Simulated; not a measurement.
# Ni2Ag2O4, PBE +U: a self-consistent calculation at fixed positions

Program: an electronic-structure code (development build), plane waves with its own PAW datasets. The cell matches entry 1509486 of the Crystallography Open Database, at 1.036 times its volume per atom.

## Input

Lengths are in Å, energies in eV and positions fractional. Keys for the starting density, mixing and convergence are left out.

```yaml
crystal:
  lattice:
    - [0.0, 1.71674167, 12.39029697]
    - [-1.48673527, -0.85836072, 12.39029697]
    - [1.48673527, -0.85836072, 12.39029697]
  atoms:
    - { symbol: Ni, position: [0.25, 0.25, 0.25] }
    - { symbol: Ni, position: [0.75, 0.75, 0.75] }
    - { symbol: Ag, position: [0.0, 0.0, 0.0] }
    - { symbol: Ag, position: [0.5, 0.5, 0.5] }
    - { symbol: O, position: [0.05775, 0.05775, 0.05775] }
    - { symbol: O, position: [0.55775, 0.55775, 0.55775] }
    - { symbol: O, position: [0.44225, 0.44225, 0.44225] }
    - { symbol: O, position: [0.94225, 0.94225, 0.94225] }
kpoints:
  mp_grid: { grid: [7, 7, 7], shift: [0.0, 0.0, 0.0] }
magnetization:
  spin_polarized: true
scf:
  occupations: { method: fermi_dirac }
hamiltonian:
  pseudopotentials: { kind: paw }
  xc: pbe
  hubbard:
    projectors: all-electron-ortho-atomic
    sites: [{ species: Ni, l: d, u_eff: 5.73 }]
basis:
  ecutwfc: 420
```

## Result

- Free energy: -29120.7249 eV per cell, -3640.0906 eV per atom (its zero depends on the PAW datasets)
- Energy extrapolated to zero smearing: -29120.6733 eV per cell
- Valence electrons: 98
- k-points at the start of the run: 44
- Spin: collinear
- Total spin moment of the cell: about 2.0 μB

Electrons near each atom are the smooth valence density's integral over a sphere (radii in Å: Ni 1.38, Ag 1.40, O 0.95). The spheres may overlap, only waves up to 11 Å⁻¹ are summed, and the values aren't ionic charges. The spin moments are the program's own, from other spheres that don't overlap.

| Atom | Electrons | Spin moment, μB |
|---|---|---|
| Ni 1 | 18.31 | 1.30 |
| Ni 2 | 18.31 | 1.30 |
| Ag 3 | 18.03 | -0.06 |
| Ag 4 | 18.03 | -0.06 |
| O 5 | 5.63 | -0.15 |
| O 6 | 5.63 | -0.15 |
| O 7 | 5.63 | -0.15 |
| O 8 | 5.63 | -0.15 |

Long-wave Fourier components of the smooth valence density, as its integral over the cell times exp(-iG·r), in electrons:

| h k l | d, Å | Re | Im |
|---|---|---|---|
| 2 2 2 | 6.195 | -11.9 | 0.00 |
| 4 4 4 | 3.098 | 46.7 | 0.00 |
| 0 1 1 | 2.551 | 9.00 | 0.00 |
| 1 1 0 | 2.551 | 9.00 | 0.00 |
| 1 0 1 | 2.551 | 9.00 | 0.00 |
| 1 2 1 | 2.482 | 47.6 | 0.00 |
| 2 1 1 | 2.482 | 47.6 | 0.00 |
| 1 1 2 | 2.482 | 47.6 | 0.00 |
| 2 3 3 | 2.252 | 28.8 | 0.00 |
| 3 3 2 | 2.252 | 28.8 | 0.00 |
| 3 2 3 | 2.252 | 28.8 | 0.00 |
| 3 4 3 | 2.117 | -15.1 | 0.00 |
| 4 3 3 | 2.117 | -15.1 | 0.00 |
| 3 3 4 | 2.117 | -15.1 | 0.00 |

This state isn't known to be the ground state.
